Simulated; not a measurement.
# Ba2Fe4S6, PBE with spin-orbit coupling: a self-consistent calculation at fixed positions

Program: an electronic-structure code (development build), plane waves with its own PAW datasets. The cell matches entry 1527523 of the Crystallography Open Database, at 0.997 times its volume per atom.

## Input

Lengths are in Å, energies in eV and positions fractional. Keys for the starting density, mixing and convergence are left out.

```yaml
crystal:
  lattice:
    - [4.38787, 5.604544, 0.0]
    - [4.38787, -5.604544, 0.0]
    - [0.0, 0.0, -5.28133]
  atoms:
    - { symbol: Ba, position: [0.6859, 0.3141, 0.75] }
    - { symbol: Ba, position: [0.3141, 0.6859, 0.25] }
    - { symbol: Fe, position: [0.8464, 0.8464, 0.0] }
    - { symbol: Fe, position: [0.1536, 0.1536, 0.5] }
    - { symbol: Fe, position: [0.1536, 0.1536, 0.0] }
    - { symbol: Fe, position: [0.8464, 0.8464, 0.5] }
    - { symbol: S, position: [0.5842, 0.8306, 0.75] }
    - { symbol: S, position: [0.4158, 0.1694, 0.25] }
    - { symbol: S, position: [0.8306, 0.5842, 0.25] }
    - { symbol: S, position: [0.1694, 0.4158, 0.75] }
    - { symbol: S, position: [0.1147, 0.8853, 0.75] }
    - { symbol: S, position: [0.8853, 0.1147, 0.25] }
kpoints:
  mp_grid: { grid: [3, 3, 4], shift: [0.0, 0.0, 0.5] }
magnetization:
  noncollinear: true
  spin_orbit: true
scf:
  occupations: { method: gaussian, width: 0.1522 }
hamiltonian:
  pseudopotentials: { kind: paw_fr }
  xc: pbe
basis:
  ecutwfc: 420
```

## Result

- Free energy: -35254.6263 eV per cell, -2937.8855 eV per atom (its zero depends on the PAW datasets)
- Energy extrapolated to zero smearing: -35254.5682 eV per cell
- Valence electrons: 120
- k-points at the start of the run: 8
- Spin: spinor wavefunctions, with every site's spin moment under 0.01 μB

Electrons near each atom are the smooth valence density's integral over a sphere (radii in Å: Ba 1.40, Fe 1.40, S 1.32). The spheres may overlap, only waves up to 11 Å⁻¹ are summed, and the values aren't ionic charges.

| Atom | Electrons |
|---|---|
| Ba 1 | 7.31 |
| Ba 2 | 7.31 |
| Fe 3 | 16.01 |
| Fe 4 | 16.01 |
| Fe 5 | 16.01 |
| Fe 6 | 16.01 |
| S 7 | 5.37 |
| S 8 | 5.37 |
| S 9 | 5.37 |
| S 10 | 5.37 |
| S 11 | 5.51 |
| S 12 | 5.51 |

Long-wave Fourier components of the smooth valence density, as its integral over the cell times exp(-iG·r), in electrons:

| h k l | d, Å | Re | Im |
|---|---|---|---|
| 0 1 0 | 6.910 | 31.5 | 0.00 |
| 1 0 0 | 6.910 | 31.5 | 0.00 |
| 1 -1 0 | 5.604 | 49.4 | 0.00 |
| 1 1 0 | 4.388 | -13.8 | 0.00 |
| 0 1 1 | 4.196 | 1.84 | 0.00 |
| 0 1 -1 | 4.196 | -1.84 | 0.00 |
| 1 0 1 | 4.196 | -1.84 | 0.00 |
| 1 0 -1 | 4.196 | 1.84 | 0.00 |
| 1 -1 1 | 3.844 | -0.50 | 0.00 |
| 1 -1 -1 | 3.844 | 0.50 | 0.00 |
| 0 2 0 | 3.455 | -22.6 | 0.00 |
| 2 0 0 | 3.455 | -22.6 | 0.00 |
| 1 -2 0 | 3.438 | 34.6 | 0.00 |
| 2 -1 0 | 3.438 | 34.6 | 0.00 |

This state isn't known to be the ground state.
